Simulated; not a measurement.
# Co2Ti2O6, PBE +U: a self-consistent calculation at fixed positions

Program: an electronic-structure code (development build), plane waves with its own PAW datasets. The cell is a known structure type with other elements put in, at an estimated volume. It was generated, and needn't be a real material.

## Input

Lengths are in Å, energies in eV and positions fractional. Keys for the starting density, mixing and convergence are left out.

```yaml
crystal:
  lattice:
    - [2.28370461, -4.41987474, 0.0]
    - [2.28370461, -1.61995204, -4.11230478]
    - [5.41894562, 0.0, 0.0]
  atoms:
    - { symbol: Co, position: [0.642, 0.642, 0.074] }
    - { symbol: Co, position: [0.358, 0.358, 0.926] }
    - { symbol: Ti, position: [0.858, 0.858, 0.426] }
    - { symbol: Ti, position: [0.142, 0.142, 0.574] }
    - { symbol: O, position: [0.055, 0.75, 0.75] }
    - { symbol: O, position: [0.445, 0.055, 0.75] }
    - { symbol: O, position: [0.75, 0.445, 0.75] }
    - { symbol: O, position: [0.945, 0.25, 0.25] }
    - { symbol: O, position: [0.555, 0.945, 0.25] }
    - { symbol: O, position: [0.25, 0.555, 0.25] }
kpoints:
  mp_grid: { grid: [5, 5, 4], shift: [0.0, 0.0, 0.5] }
magnetization:
  spin_polarized: true
scf:
  occupations: { method: fermi_dirac }
hamiltonian:
  pseudopotentials: { kind: paw }
  xc: pbe
  hubbard:
    projectors: all-electron-ortho-atomic
    sites:
      - { species: Co, l: d, u: 4.78, j: 0.9 }
      - { species: Ti, l: d, u: 2.7, j: 0.89 }
basis:
  ecutwfc: 420
```

## Result

- Free energy: -18657.0238 eV per cell, -1865.7024 eV per atom (its zero depends on the PAW datasets)
- Energy extrapolated to zero smearing: -18657.0237 eV per cell
- Valence electrons: 94
- k-points at the start of the run: 50
- Spin: collinear
- Total spin moment of the cell: about 6.0 μB

Electrons near each atom are the smooth valence density's integral over a sphere (radii in Å: Co 1.39, Ti 1.40, O 0.95). The spheres may overlap, only waves up to 11 Å⁻¹ are summed, and the values aren't ionic charges. The spin moments are the program's own, from other spheres that don't overlap.

| Atom | Electrons | Spin moment, μB |
|---|---|---|
| Co 1 | 17.07 | 2.44 |
| Co 2 | 17.07 | 2.44 |
| Ti 3 | 11.74 | 0.10 |
| Ti 4 | 11.74 | 0.10 |
| O 5 | 5.79 | 0.04 |
| O 6 | 5.79 | 0.04 |
| O 7 | 5.79 | 0.04 |
| O 8 | 5.79 | 0.04 |
| O 9 | 5.79 | 0.04 |
| O 10 | 5.79 | 0.04 |

Long-wave Fourier components of the smooth valence density, as its integral over the cell times exp(-iG·r), in electrons:

| h k l | d, Å | Re | Im |
|---|---|---|---|
| 0 0 1 | 4.595 | 9.54 | 0.00 |
| 1 0 0 | 4.112 | -6.73 | 0.00 |
| 0 1 0 | 4.112 | -6.73 | 0.00 |
| 1 1 1 | 4.112 | -6.73 | 0.00 |
| 0 1 1 | 3.653 | -12.4 | 0.00 |
| 1 0 1 | 3.653 | -12.4 | 0.00 |
| 1 1 0 | 3.653 | -12.4 | 0.00 |
| 0 1 -1 | 2.691 | -30.7 | 0.00 |
| 1 0 -1 | 2.691 | -30.7 | 0.00 |
| 1 1 2 | 2.691 | -30.7 | 0.00 |
| 1 2 1 | 2.487 | 23.2 | 0.00 |
| 1 -1 0 | 2.487 | 23.2 | 0.00 |
| 2 1 1 | 2.487 | 23.2 | 0.00 |
| 0 1 2 | 2.322 | 2.50 | 0.00 |

This state isn't known to be the ground state.
